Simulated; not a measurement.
# B2Fe2Yb, r2SCAN with spin-orbit coupling: a self-consistent calculation at fixed positions

Program: an electronic-structure code (development build), plane waves with its own PAW datasets. The cell is a known structure type with other elements put in, then strained and with its atoms displaced. It was generated, and needn't be a real material.

## Input

Lengths are in Å, energies in eV and positions fractional. Keys for the starting density, mixing and convergence are left out.

```yaml
crystal:
  lattice:
    - [-0.001177, 3.433213, -0.000373]
    - [3.43059, -0.001177, 0.001251]
    - [1.713035, 1.716517, -4.583235]
  atoms:
    - { symbol: B, position: [0.372921, 0.364595, 0.250866] }
    - { symbol: B, position: [0.621708, 0.613297, 0.76015] }
    - { symbol: Fe, position: [0.759527, 0.249761, 0.495323] }
    - { symbol: Fe, position: [0.255551, 0.745286, 0.500987] }
    - { symbol: Yb, position: [0.006842, 0.003521, 0.99762] }
kpoints:
  mp_grid: { grid: [6, 6, 4], shift: [0.0, 0.5, 0.5] }
magnetization:
  noncollinear: true
  spin_orbit: true
scf:
  occupations: { method: fermi_dirac, width: 0.1029 }
hamiltonian:
  pseudopotentials: { kind: paw_fr }
  xc: r2scan
basis:
  ecutwfc: 500
```

## Result

- Free energy: -23065.0709 eV per cell, -4613.0142 eV per atom (its zero depends on the PAW datasets)
- Energy extrapolated to zero smearing: -23064.9246 eV per cell
- Valence electrons: 62
- k-points at the start of the run: 72
- Spin: spinor wavefunctions, with every site's spin moment under 0.01 μB

Electrons near each atom are the smooth valence density's integral over a sphere (radii in Å: B 1.15, Fe 1.40, Yb 1.40). The spheres may overlap, only waves up to 11 Å⁻¹ are summed, and the values aren't ionic charges.

| Atom | Electrons |
|---|---|
| B 1 | 3.10 |
| B 2 | 3.03 |
| Fe 3 | 16.63 |
| Fe 4 | 16.62 |
| Yb 5 | 22.28 |

Long-wave Fourier components of the smooth valence density, as its integral over the cell times exp(-iG·r), in electrons:

| h k l | d, Å | Re | Im |
|---|---|---|---|
| 0 0 1 | 4.584 | -7.43 | -0.03 |
| 1 0 1 | 3.215 | 14.9 | -0.45 |
| 1 0 0 | 3.215 | 15.2 | -0.79 |
| 0 1 0 | 3.214 | 14.5 | -0.55 |
| 0 1 1 | 3.212 | 14.7 | -0.21 |
| 1 -1 0 | 2.428 | -3.85 | 0.86 |
| 1 1 1 | 2.426 | -3.90 | -0.20 |
| 0 0 2 | 2.292 | 30.7 | 0.97 |
| 1 0 2 | 2.283 | 14.1 | -0.22 |
| 0 1 -1 | 2.283 | 15.1 | -0.38 |
| 1 0 -1 | 2.282 | 13.9 | -0.68 |
| 0 1 2 | 2.281 | 14.9 | 0.12 |
| 1 -1 1 | 2.146 | 30.6 | -1.00 |
| 1 -1 -1 | 2.145 | 30.5 | -1.78 |

A later search on this cell and these settings reached a state 125 meV per atom lower, so the state above isn't the ground state.
